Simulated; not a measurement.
# Zr2CdSr2, a composed functional: a self-consistent calculation at fixed positions

Program: an electronic-structure code (development build), plane waves with its own PAW datasets. The cell is a known structure type with other elements put in, then strained and with its atoms displaced. It was generated, and needn't be a real material.

## Input

Lengths are in Å, energies in eV and positions fractional. Keys for the starting density, mixing and convergence are left out.

```yaml
crystal:
  lattice:
    - [-2.311222, 2.969573, 4.612382]
    - [4.667141, -0.044897, 0.051187]
    - [2.25278, 2.969544, -4.641367]
  atoms:
    - { symbol: Zr, position: [0.725193, 0.496811, 0.722097] }
    - { symbol: Zr, position: [0.26124, 0.506883, 0.26988] }
    - { symbol: Cd, position: [0.008336, 0.992583, 0.004638] }
    - { symbol: Sr, position: [0.699003, 0.212243, 0.267555] }
    - { symbol: Sr, position: [0.300734, 0.789754, 0.689986] }
kpoints:
  mp_grid: { grid: [3, 3, 2], shift: [0, 0, 0] }
magnetization:
  spin_polarized: false
scf:
  occupations: { method: fermi_dirac, width: 0.0374 }
hamiltonian:
  pseudopotentials: { kind: paw }
  xc:
    exchange: pbe
    correlation: pbe
    exx: { coeff: 0.288, omega: 0.153 }
basis:
  ecutwfc: 420
```

## Result

The hybrid ran on the mesh above. Its free energy and density were then corrected to a 4×4×4 mesh, by adding the change that a PBE run showed between the two meshes.

- Free energy: -23721.2932 eV per cell, -4744.2586 eV per atom (its zero depends on the PAW datasets)
- Valence electrons: 64
- k-points at the start of the run: 10
- Spin: not polarised

Electrons near each atom are the smooth valence density's integral over a sphere (radii in Å: Zr 1.40, Cd 1.40, Sr 1.40). The spheres may overlap, only waves up to 11 Å⁻¹ are summed, and the values aren't ionic charges.

| Atom | Electrons |
|---|---|
| Zr 1 | 10.17 |
| Zr 2 | 10.21 |
| Cd 3 | 19.04 |
| Sr 4 | 8.19 |
| Sr 5 | 8.19 |

Long-wave Fourier components of the smooth valence density, as its integral over the cell times exp(-iG·r), in electrons:

| h k l | d, Å | Re | Im |
|---|---|---|---|
| 0 0 1 | 5.027 | 10.9 | -1.05 |
| 1 0 0 | 4.984 | 10.5 | -0.99 |
| 1 0 -1 | 4.652 | 22.6 | 1.44 |
| 0 1 0 | 4.208 | 3.02 | 0.94 |
| 1 -1 -1 | 4.134 | 3.92 | -2.11 |
| 1 -1 0 | 3.704 | 5.03 | -1.52 |
| 0 1 1 | 3.635 | 6.64 | -1.12 |
| 1 0 1 | 2.969 | 11.7 | -0.60 |
| 0 1 -1 | 2.931 | 22.2 | -0.17 |
| 1 1 0 | 2.880 | 21.9 | -0.07 |
| 2 -1 -1 | 2.865 | 20.2 | -2.41 |
| 1 -1 -2 | 2.848 | 22.2 | -2.35 |
| 1 0 -2 | 2.759 | 16.6 | -1.44 |
| 2 0 -1 | 2.738 | 18.1 | -1.81 |

This state isn't known to be the ground state.
